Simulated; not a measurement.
# B2Os3Lu, PBE with spin-orbit coupling: a self-consistent calculation at fixed positions

Program: an electronic-structure code (development build), plane waves with its own PAW datasets. The cell matches entry 1510750 of the Crystallography Open Database, at 1.022 times its volume per atom.

## Input

Lengths are in Å, energies in eV and positions fractional. Keys for the starting density, mixing and convergence are left out.

```yaml
crystal:
  lattice:
    - [5.495549, 0.0, 0.0]
    - [-2.747774, 4.759286, 0.0]
    - [0.0, 0.0, 3.086776]
  atoms:
    - { symbol: B, position: [0.3333, 0.6667, 0.0] }
    - { symbol: B, position: [0.6666, 0.3333, 0.0] }
    - { symbol: Os, position: [0.5, 0.0, 0.5] }
    - { symbol: Os, position: [0.5, 0.5, 0.5] }
    - { symbol: Os, position: [0.0, 0.5, 0.5] }
    - { symbol: Lu, position: [0.0, 0.0, 0.0] }
kpoints:
  mp_grid: { grid: [4, 4, 6], shift: [0.0, 0.0, 0.0] }
magnetization:
  noncollinear: true
  spin_orbit: true
scf:
  occupations: { method: fermi_dirac }
hamiltonian:
  pseudopotentials: { kind: paw_fr }
  xc: pbe
basis:
  ecutwfc: 420
```

## Result

- Free energy: -49304.7784 eV per cell, -8217.4631 eV per atom (its zero depends on the PAW datasets)
- Energy extrapolated to zero smearing: -49304.7054 eV per cell
- Valence electrons: 79
- k-points at the start of the run: 28
- Spin: spinor wavefunctions, with every site's spin moment under 0.01 μB

Electrons near each atom are the smooth valence density's integral over a sphere (radii in Å: B 1.15, Os 1.40, Lu 1.40). The spheres may overlap, only waves up to 11 Å⁻¹ are summed, and the values aren't ionic charges.

| Atom | Electrons |
|---|---|
| B 1 | 3.27 |
| B 2 | 3.27 |
| Os 3 | 15.16 |
| Os 4 | 15.16 |
| Os 5 | 15.16 |
| Lu 6 | 22.94 |

Long-wave Fourier components of the smooth valence density, as its integral over the cell times exp(-iG·r), in electrons:

| h k l | d, Å | Re | Im |
|---|---|---|---|
| 0 1 0 | 4.759 | 6.28 | 0.00 |
| 1 0 0 | 4.759 | 6.28 | 0.00 |
| 1 -1 0 | 4.759 | 6.28 | 0.00 |
| 0 0 1 | 3.087 | -7.65 | 0.00 |
| 1 1 0 | 2.748 | 10.2 | 0.00 |
| 1 -2 0 | 2.748 | 10.2 | 0.00 |
| 2 -1 0 | 2.748 | 10.2 | 0.00 |
| 0 1 1 | 2.590 | 22.2 | 0.00 |
| 0 1 -1 | 2.590 | 22.2 | 0.00 |
| 1 0 1 | 2.590 | 22.2 | 0.00 |
| 1 0 -1 | 2.590 | 22.2 | 0.00 |
| 1 -1 1 | 2.590 | 22.2 | 0.00 |
| 1 -1 -1 | 2.590 | 22.2 | 0.00 |
| 0 2 0 | 2.380 | 34.0 | 0.00 |

This state isn't known to be the ground state.
